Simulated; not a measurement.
# P4Rh2, revPBE: a self-consistent calculation at fixed positions

Program: an electronic-structure code (development build), plane waves with its own PAW datasets. The cell is a known structure type with other elements put in, at an estimated volume. It was generated, and needn't be a real material.

## Input

Lengths are in Å, energies in eV and positions fractional. Keys for the starting density, mixing and convergence are left out.

```yaml
crystal:
  lattice:
    - [3.7720972, 0.0, 0.0]
    - [-1.8860486, 3.26673554, 0.0]
    - [0.0, 0.0, 9.23960732]
  atoms:
    - { symbol: P, position: [0.0, 0.0, 0.38] }
    - { symbol: P, position: [0.0, 0.0, 0.62] }
    - { symbol: P, position: [0.6667, 0.3333, 0.023] }
    - { symbol: P, position: [0.3333, 0.6667, 0.977] }
    - { symbol: Rh, position: [0.6667, 0.3333, 0.306] }
    - { symbol: Rh, position: [0.3333, 0.6667, 0.694] }
kpoints:
  mp_grid: { grid: [6, 6, 2], shift: [0.0, 0.0, 0.5] }
magnetization:
  spin_polarized: false
scf:
  occupations: { method: cold, width: 0.0246 }
  lower_state_search: "off"
hamiltonian:
  pseudopotentials: { kind: paw }
  xc: revpbe
basis:
  ecutwfc: 420
```

## Result

- Free energy: -15848.7982 eV per cell, -2641.4664 eV per atom (its zero depends on the PAW datasets)
- Energy extrapolated to zero smearing: -15848.7976 eV per cell
- Valence electrons: 54
- k-points at the start of the run: 21
- Spin: not polarised

Electrons near each atom are the smooth valence density's integral over a sphere (radii in Å: P 1.39, Rh 1.40). The spheres may overlap, only waves up to 11 Å⁻¹ are summed, and the values aren't ionic charges.

| Atom | Electrons |
|---|---|
| P 1 | 5.02 |
| P 2 | 5.02 |
| P 3 | 4.77 |
| P 4 | 4.77 |
| Rh 5 | 16.43 |
| Rh 6 | 16.43 |

Long-wave Fourier components of the smooth valence density, as the integral over the cell of the density times exp(-iG·r), in electrons:

| h k l | d, Å | Re | Im |
|---|---|---|---|
| 0 0 1 | 9.240 | -8.84 | 0.00 |
| 0 0 2 | 4.620 | -14.6 | 0.00 |
| 1 0 0 | 3.267 | -9.43 | 0.00 |
| 0 1 0 | 3.267 | -9.43 | 0.00 |
| 1 -1 0 | 3.267 | -9.44 | 0.00 |
| 1 0 1 | 3.080 | 17.5 | 0.00 |
| 1 0 -1 | 3.080 | -18.9 | 0.00 |
| 0 1 1 | 3.080 | -18.9 | 0.00 |
| 0 1 -1 | 3.080 | 17.5 | 0.00 |
| 1 -1 1 | 3.080 | -18.9 | 0.00 |
| 1 -1 -1 | 3.080 | 17.5 | 0.00 |
| 0 0 3 | 3.080 | 24.5 | 0.00 |
| 1 0 2 | 2.667 | -3.94 | 0.00 |
| 1 0 -2 | 2.667 | 16.3 | 0.00 |

This state isn't known to be the ground state.
